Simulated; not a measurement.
# CdSnNa2S4, r2SCAN: a self-consistent calculation at fixed positions

Program: an electronic-structure code (development build), plane waves with its own PAW datasets. The cell is strained, with displaced atoms. It was generated, and needn't be a real material.

## Input

Lengths are in Å, energies in eV and positions fractional. Keys for the starting density, mixing and convergence are left out.

```yaml
crystal:
  lattice:
    - [4.623194, 4.365387, -0.034765]
    - [4.711563, -4.452452, 0.014218]
    - [4.68487, -0.019288, -4.651077]
  atoms:
    - { symbol: Cd, position: [0.967962, 0.967102, 0.491445] }
    - { symbol: Sn, position: [0.254648, 0.727352, 0.002705] }
    - { symbol: Na, position: [0.803526, 0.214803, 0.978893] }
    - { symbol: Na, position: [0.547035, 0.401385, 0.53081] }
    - { symbol: S, position: [0.648426, 0.897784, 0.914508] }
    - { symbol: S, position: [0.135759, 0.396325, 0.054515] }
    - { symbol: S, position: [0.356339, 0.041832, 0.538616] }
    - { symbol: S, position: [0.93557, 0.692147, 0.424719] }
kpoints:
  mp_grid: { grid: [4, 4, 4], shift: [0.5, 0.0, 0.0] }
magnetization:
  spin_polarized: false
scf:
  occupations: { method: fermi_dirac }
  lower_state_search: "off"
hamiltonian:
  pseudopotentials: { kind: paw }
  xc: r2scan
basis:
  ecutwfc: 500
```

## Result

- Free energy: -20912.3900 eV per cell, -2614.0487 eV per atom (its zero depends on the PAW datasets)
- Energy extrapolated to zero smearing: -20912.3900 eV per cell
- Valence electrons: 76
- k-points at the start of the run: 32
- Spin: not polarised

Electrons near each atom are the smooth valence density's integral over a sphere (radii in Å: Cd 1.40, Sn 1.40, Na 1.40, S 1.32). The spheres may overlap, only waves up to 11 Å⁻¹ are summed, and the values aren't ionic charges.

| Atom | Electrons |
|---|---|
| Cd 1 | 19.25 |
| Sn 2 | 12.66 |
| Na 3 | 8.23 |
| Na 4 | 8.24 |
| S 5 | 5.50 |
| S 6 | 5.64 |
| S 7 | 5.39 |
| S 8 | 5.72 |

Long-wave Fourier components of the smooth valence density, as the integral over the cell of the density times exp(-iG·r), in electrons:

| h k l | d, Å | Re | Im |
|---|---|---|---|
| 0 1 0 | 5.318 | 13.6 | 5.63 |
| 0 1 1 | 5.300 | -11.5 | 4.70 |
| 1 0 1 | 5.269 | -10.5 | -14.8 |
| 1 0 0 | 5.210 | 13.2 | 0.33 |
| 1 1 1 | 4.667 | -4.05 | -5.70 |
| 0 0 1 | 4.641 | -6.21 | 1.24 |
| 1 -1 0 | 4.408 | 2.40 | 0.00 |
| 1 1 2 | 3.301 | 24.3 | 7.61 |
| 1 1 0 | 3.280 | 24.2 | 9.96 |
| 0 2 1 | 3.236 | -30.0 | -7.89 |
| 1 -1 1 | 3.213 | -32.0 | 20.3 |
| 1 -1 -1 | 3.179 | -30.6 | 21.8 |
| 2 0 1 | 3.174 | -33.1 | -8.41 |
| 1 2 2 | 2.815 | 5.79 | 1.85 |

This state isn't known to be the ground state.
